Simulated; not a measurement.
# PrAg2, PBE: a self-consistent calculation at fixed positions

Program: an electronic-structure code (development build), plane waves with its own PAW datasets. The cell is a known structure type with other elements put in, then strained and with its atoms displaced. It was generated, and needn't be a real material.

## Input

Lengths are in Å, energies in eV and positions fractional. Keys for the starting density, mixing and convergence are left out.

```yaml
crystal:
  lattice:
    - [2.40657, 4.173341, 0.002687]
    - [-2.411133, 4.175975, 0.001267]
    - [0.000985, 0.001583, 3.341923]
  atoms:
    - { symbol: Pr, position: [0.009213, 0.014723, 0.047967], spin: 2.0 }
    - { symbol: Ag, position: [0.347693, 0.332755, 0.488367] }
    - { symbol: Ag, position: [0.666295, 0.656269, 0.484335] }
kpoints:
  mp_grid: { grid: [4, 4, 5], shift: [0.0, 0.0, 0.0] }
magnetization:
  spin_polarized: true
scf:
  occupations: { method: fermi_dirac }
hamiltonian:
  pseudopotentials: { kind: paw }
  xc: pbe
basis:
  ecutwfc: 420
```

## Result

- Free energy: -22116.3291 eV per cell, -7372.1097 eV per atom (its zero depends on the PAW datasets)
- Energy extrapolated to zero smearing: -22116.2232 eV per cell
- Valence electrons: 51
- k-points at the start of the run: 42
- Spin: collinear
- Total spin moment of the cell: about 2.6 μB

Electrons near each atom are the smooth valence density's integral over a sphere (radii in Å: Pr 1.40, Ag 1.40). The spheres may overlap, only waves up to 11 Å⁻¹ are summed, and the values aren't ionic charges. The spin moments are the program's own, from other spheres that don't overlap.

| Atom | Electrons | Spin moment, μB |
|---|---|---|
| Pr 1 | 10.49 | 2.29 |
| Ag 2 | 18.15 | 0.01 |
| Ag 3 | 18.16 | 0.01 |

Long-wave Fourier components of the smooth valence density, as its integral over the cell times exp(-iG·r), in electrons:

| h k l | d, Å | Re | Im |
|---|---|---|---|
| 0 1 0 | 4.175 | -7.94 | -1.31 |
| 1 1 0 | 4.175 | -5.12 | -1.10 |
| 1 0 0 | 4.171 | -8.32 | 0.25 |
| 0 0 1 | 3.342 | -20.9 | -4.26 |
| 1 1 1 | 2.610 | 13.5 | -1.24 |
| 1 0 1 | 2.609 | 16.6 | -1.07 |
| 0 1 -1 | 2.609 | 16.0 | 0.35 |
| 0 1 1 | 2.609 | 16.1 | -0.27 |
| 1 1 -1 | 2.608 | 14.4 | -0.26 |
| 1 0 -1 | 2.607 | 16.1 | -0.45 |
| 1 2 0 | 2.411 | 24.5 | -0.42 |
| 1 -1 0 | 2.409 | 24.6 | -1.49 |
| 2 1 0 | 2.409 | 24.4 | -1.91 |
| 0 2 0 | 2.087 | -5.08 | -1.07 |

This state isn't known to be the ground state. An open f shell has many self-consistent states, and a run often ends in a higher one.
